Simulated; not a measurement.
# CuO6TeBa2, r2SCAN: a self-consistent calculation at fixed positions

Program: an electronic-structure code (development build), plane waves with its own PAW datasets. The cell is disordered. It was generated, and needn't be a real material.

## Input

Lengths are in Å, energies in eV and positions fractional. Keys for the starting density, mixing and convergence are left out.

```yaml
crystal:
  lattice:
    - [4.633226, -0.289427, -0.787537]
    - [-0.365998, 6.834214, 0.230751]
    - [-0.090949, -0.174077, 4.707092]
  atoms:
    - { symbol: Cu, position: [0.567526, 0.879056, 0.915874] }
    - { symbol: O, position: [0.98712, 0.491061, 0.082239] }
    - { symbol: O, position: [0.4505, 0.250046, 0.134412] }
    - { symbol: O, position: [0.442722, 0.955414, 0.3783] }
    - { symbol: O, position: [0.664877, 0.58584, 0.979221] }
    - { symbol: Te, position: [0.659042, 0.30019, 0.780145] }
    - { symbol: O, position: [0.234733, 0.363624, 0.821024] }
    - { symbol: O, position: [0.264274, 0.681043, 0.136319] }
    - { symbol: Ba, position: [0.989683, 0.15336, 0.348305] }
    - { symbol: Ba, position: [0.998734, 0.666475, 0.584306] }
kpoints:
  mp_grid: { grid: [4, 3, 4], shift: [0.5, 0.5, 0.0] }
magnetization:
  spin_polarized: false
scf:
  occupations: { method: fermi_dirac }
  lower_state_search: "off"
hamiltonian:
  pseudopotentials: { kind: paw }
  xc: r2scan
basis:
  ecutwfc: 500
```

## Result

- Free energy: -28953.3831 eV per cell, -2895.3383 eV per atom (its zero depends on the PAW datasets)
- Energy extrapolated to zero smearing: -28953.3061 eV per cell
- Valence electrons: 91
- k-points at the start of the run: 24
- Spin: not polarised

Electrons near each atom are the smooth valence density's integral over a sphere (radii in Å: Cu 1.40, O 0.95, Te 1.40, Ba 1.40). The spheres may overlap, only waves up to 11 Å⁻¹ are summed, and the values aren't ionic charges.

| Atom | Electrons |
|---|---|
| Cu 1 | 18.25 |
| O 2 | 5.57 |
| O 3 | 5.55 |
| O 4 | 5.45 |
| O 5 | 5.55 |
| Te 6 | 14.27 |
| O 7 | 5.59 |
| O 8 | 5.45 |
| Ba 9 | 7.52 |
| Ba 10 | 7.47 |

Long-wave Fourier components of the smooth valence density, as its integral over the cell times exp(-iG·r), in electrons:

| h k l | d, Å | Re | Im |
|---|---|---|---|
| 0 1 0 | 6.797 | -1.95 | -1.37 |
| 0 0 1 | 4.630 | 23.2 | 9.71 |
| 1 0 0 | 4.594 | -17.5 | 8.49 |
| 1 -1 0 | 4.042 | -18.4 | 4.56 |
| 0 1 -1 | 3.871 | -7.83 | 9.53 |
| 0 1 1 | 3.783 | -1.94 | 1.55 |
| 1 0 -1 | 3.613 | -4.21 | 15.9 |
| 1 1 0 | 3.607 | -13.5 | -1.45 |
| 0 2 0 | 3.398 | -8.64 | 13.6 |
| 1 -1 -1 | 3.297 | -2.68 | 10.7 |
| 1 1 -1 | 3.093 | -7.53 | -1.04 |
| 1 0 1 | 2.995 | -27.9 | -2.24 |
| 1 -2 0 | 2.907 | 9.41 | 20.4 |
| 1 -1 1 | 2.843 | -3.17 | 8.73 |

This state isn't known to be the ground state.
